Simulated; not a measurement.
# O8Mo2Cu2, PBE +U: a self-consistent calculation at fixed positions

Program: an electronic-structure code (development build), plane waves with its own PAW datasets. The cell matches entry 1535336 of the Crystallography Open Database, at 0.997 times its volume per atom.

## Input

Lengths are in Å, energies in eV and positions fractional. Keys for the starting density, mixing and convergence are left out.

```yaml
crystal:
  lattice:
    - [4.73156409, 0.0, 0.0]
    - [-0.21678927, 4.86198528, 0.0]
    - [-0.91792303, 0.06478105, 5.78473318]
  atoms:
    - { symbol: O, position: [0.7872, 0.5738, 0.3783] }
    - { symbol: O, position: [0.2128, 0.4262, 0.6217] }
    - { symbol: Mo, position: [0.03598, 0.25649, 0.32487] }
    - { symbol: Mo, position: [0.96402, 0.74351, 0.67513] }
    - { symbol: O, position: [0.2202, 0.953, 0.4055] }
    - { symbol: O, position: [0.7798, 0.047, 0.5945] }
    - { symbol: Cu, position: [0.48962, 0.24404, 0.84441] }
    - { symbol: Cu, position: [0.51038, 0.75596, 0.15559] }
    - { symbol: O, position: [0.2496, 0.4282, 0.1465] }
    - { symbol: O, position: [0.7504, 0.5718, 0.8535] }
    - { symbol: O, position: [0.7348, 0.1009, 0.1212] }
    - { symbol: O, position: [0.2652, 0.8991, 0.8788] }
kpoints:
  mp_grid: { grid: [4, 4, 3], shift: [0.5, 0.5, 0.0] }
magnetization:
  spin_polarized: true
scf:
  occupations: { method: gaussian, width: 0.0808 }
hamiltonian:
  pseudopotentials: { kind: paw }
  xc: pbe
  hubbard:
    projectors: all-electron-ortho-atomic
    sites:
      - { species: Mo, l: d, u_eff: 0.99 }
      - { species: O, l: p, u_eff: 5.16 }
basis:
  ecutwfc: 420
```

## Result

- Free energy: -27678.7158 eV per cell, -2306.5596 eV per atom (its zero depends on the PAW datasets)
- Energy extrapolated to zero smearing: -27678.7158 eV per cell
- Valence electrons: 114
- k-points at the start of the run: 24 (the crystal's symmetry wasn't imposed)
- Spin: collinear
- Total spin moment of the cell: about 0.0 μB

Electrons near each atom are the smooth valence density's integral over a sphere (radii in Å: O 0.95, Mo 1.40, Cu 1.40). The spheres may overlap, only waves up to 11 Å⁻¹ are summed, and the values aren't ionic charges. The spin moments are the program's own, from other spheres that don't overlap.

| Atom | Electrons | Spin moment, μB |
|---|---|---|
| O 1 | 5.82 | -0.06 |
| O 2 | 5.82 | 0.06 |
| Mo 3 | 13.91 | 0.00 |
| Mo 4 | 13.91 | 0.00 |
| O 5 | 5.79 | 0.00 |
| O 6 | 5.79 | 0.00 |
| Cu 7 | 18.82 | 0.65 |
| Cu 8 | 18.82 | -0.65 |
| O 9 | 5.82 | -0.04 |
| O 10 | 5.82 | 0.04 |
| O 11 | 5.80 | -0.01 |
| O 12 | 5.80 | 0.01 |

Long-wave Fourier components of the smooth valence density, as the integral over the cell of the density times exp(-iG·r), in electrons:

| h k l | d, Å | Re | Im |
|---|---|---|---|
| 0 0 1 | 5.785 | 6.59 | 0.00 |
| 0 1 0 | 4.862 | 0.07 | 0.00 |
| 1 0 0 | 4.669 | -9.65 | 0.00 |
| 1 0 -1 | 3.947 | -28.0 | 0.00 |
| 0 1 1 | 3.743 | 7.08 | 0.00 |
| 0 1 -1 | 3.701 | -7.25 | 0.00 |
| 1 -1 0 | 3.441 | 2.89 | 0.00 |
| 1 0 1 | 3.384 | -29.2 | 0.00 |
| 1 1 0 | 3.299 | -8.33 | 0.00 |
| 1 -1 -1 | 3.131 | -41.2 | 0.00 |
| 1 1 -1 | 3.001 | 35.7 | 0.00 |
| 0 0 2 | 2.892 | -17.3 | 0.00 |
| 1 -1 1 | 2.809 | 31.9 | 0.00 |
| 1 1 1 | 2.747 | -30.3 | 0.00 |

This state isn't known to be the ground state.
